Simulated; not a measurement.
# BiCdN3Zn6, RPBE: a self-consistent calculation at fixed positions

Program: an electronic-structure code (development build), plane waves with its own PAW datasets. The cell is a known structure type with other elements put in, at an estimated volume. It was generated, and needn't be a real material.

## Input

Lengths are in Å, energies in eV and positions fractional. Keys for the starting density, mixing and convergence are left out.

```yaml
crystal:
  lattice:
    - [5.917613, 0.0, 0.0]
    - [0.0, 5.917613, 0.0]
    - [0.0, 0.0, 5.917613]
  atoms:
    - { symbol: Bi, position: [0.0, 0.0, 0.0] }
    - { symbol: Cd, position: [0.5, 0.5, 0.5] }
    - { symbol: "N", position: [0.0, 0.5, 0.5] }
    - { symbol: "N", position: [0.5, 0.0, 0.5] }
    - { symbol: "N", position: [0.5, 0.5, 0.0] }
    - { symbol: Zn, position: [0.0, 0.24, 0.5] }
    - { symbol: Zn, position: [0.0, 0.76, 0.5] }
    - { symbol: Zn, position: [0.5, 0.0, 0.24] }
    - { symbol: Zn, position: [0.5, 0.0, 0.76] }
    - { symbol: Zn, position: [0.24, 0.5, 0.0] }
    - { symbol: Zn, position: [0.76, 0.5, 0.0] }
kpoints:
  mp_grid: { grid: [3, 3, 3], shift: [0.5, 0.5, 0.5] }
magnetization:
  spin_polarized: false
scf:
  occupations: { method: gaussian, width: 0.0176 }
  lower_state_search: "off"
hamiltonian:
  pseudopotentials: { kind: paw }
  xc: rpbe
basis:
  ecutwfc: 420
```

## Result

- Free energy: -41762.6762 eV per cell, -3796.6069 eV per atom (its zero depends on the PAW datasets)
- Energy extrapolated to zero smearing: -41762.6733 eV per cell
- Valence electrons: 122
- k-points at the start of the run: 4
- Spin: not polarised

Electrons near each atom are the smooth valence density's integral over a sphere (radii in Å: Bi 1.40, Cd 1.40, N 1.02, Zn 1.40). The spheres may overlap, only waves up to 11 Å⁻¹ are summed, and the values aren't ionic charges.

| Atom | Electrons |
|---|---|
| Bi 1 | 12.72 |
| Cd 2 | 18.42 |
| N 3 | 5.38 |
| N 4 | 5.38 |
| N 5 | 5.38 |
| Zn 6 | 12.21 |
| Zn 7 | 12.21 |
| Zn 8 | 12.21 |
| Zn 9 | 12.21 |
| Zn 10 | 12.21 |
| Zn 11 | 12.21 |

Long-wave Fourier components of the smooth valence density, as its integral over the cell times exp(-iG·r), in electrons:

| h k l | d, Å | Re | Im |
|---|---|---|---|
| 0 0 1 | 5.918 | -8.55 | 0.00 |
| 0 1 0 | 5.918 | -8.55 | 0.00 |
| 1 0 0 | 5.918 | -8.55 | 0.00 |
| 0 1 1 | 4.184 | 2.70 | 0.00 |
| 0 1 -1 | 4.184 | 2.70 | 0.00 |
| 1 0 1 | 4.184 | 2.70 | 0.00 |
| 1 0 -1 | 4.184 | 2.70 | 0.00 |
| 1 1 0 | 4.184 | 2.70 | 0.00 |
| 1 -1 0 | 4.184 | 2.70 | 0.00 |
| 1 1 1 | 3.417 | 2.43 | 0.00 |
| 1 1 -1 | 3.417 | 2.43 | 0.00 |
| 1 -1 1 | 3.417 | 2.43 | 0.00 |
| 1 -1 -1 | 3.417 | 2.43 | 0.00 |
| 0 0 2 | 2.959 | 48.4 | 0.00 |

This state isn't known to be the ground state.
